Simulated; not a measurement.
# Se4Bi2, r2SCAN with spin-orbit coupling: a self-consistent calculation at fixed positions

Program: an electronic-structure code (development build), plane waves with its own PAW datasets. The cell is a known structure type with other elements put in, at an estimated volume. It was generated, and needn't be a real material.

## Input

Lengths are in Å, energies in eV and positions fractional. Keys for the starting density, mixing and convergence are left out.

```yaml
crystal:
  lattice:
    - [4.177466, 0.0, 0.0]
    - [0.0, 4.177466, 0.0]
    - [0.0, 0.0, 8.535452]
  atoms:
    - { symbol: Se, position: [0.0, 0.0, 0.0] }
    - { symbol: Se, position: [0.5, 0.5, 0.0] }
    - { symbol: Se, position: [0.5, 0.0, 0.63] }
    - { symbol: Se, position: [0.0, 0.5, 0.37] }
    - { symbol: Bi, position: [0.5, 0.0, 0.27] }
    - { symbol: Bi, position: [0.0, 0.5, 0.73] }
kpoints:
  mp_grid: { grid: [4, 4, 2], shift: [0.5, 0.5, 0.0] }
magnetization:
  noncollinear: true
  spin_orbit: true
scf:
  occupations: { method: fermi_dirac }
hamiltonian:
  pseudopotentials: { kind: paw_fr }
  xc: r2scan
basis:
  ecutwfc: 500
```

## Result

- Free energy: -46654.5495 eV per cell, -7775.7583 eV per atom (its zero depends on the PAW datasets)
- Energy extrapolated to zero smearing: -46654.5232 eV per cell
- Valence electrons: 94
- k-points at the start of the run: 6
- Spin: spinor wavefunctions, with every site's spin moment under 0.01 μB

Electrons near each atom are the smooth valence density's integral over a sphere (radii in Å: Se 1.40, Bi 1.40). The spheres may overlap, only waves up to 11 Å⁻¹ are summed, and the values aren't ionic charges.

| Atom | Electrons |
|---|---|
| Se 1 | 14.86 |
| Se 2 | 14.86 |
| Se 3 | 14.93 |
| Se 4 | 14.93 |
| Bi 5 | 12.64 |
| Bi 6 | 12.64 |

Long-wave Fourier components of the smooth valence density, as its integral over the cell times exp(-iG·r), in electrons:

| h k l | d, Å | Re | Im |
|---|---|---|---|
| 0 0 1 | 8.536 | 6.07 | 0.00 |
| 0 0 2 | 4.268 | 3.99 | 0.00 |
| 0 1 1 | 3.752 | 0.00 | -0.97 |
| 0 1 -1 | 3.752 | 0.00 | 0.97 |
| 1 0 1 | 3.752 | 0.00 | 0.97 |
| 1 0 -1 | 3.752 | 0.00 | -0.97 |
| 0 1 2 | 2.985 | 0.00 | -17.8 |
| 0 1 -2 | 2.985 | 0.00 | 17.8 |
| 1 0 2 | 2.985 | 0.00 | 17.8 |
| 1 0 -2 | 2.985 | 0.00 | -17.8 |
| 1 1 0 | 2.954 | -15.5 | 0.00 |
| 1 -1 0 | 2.954 | -15.5 | 0.00 |
| 0 0 3 | 2.845 | 42.3 | 0.00 |
| 1 1 1 | 2.792 | 36.7 | 0.00 |

This state isn't known to be the ground state.
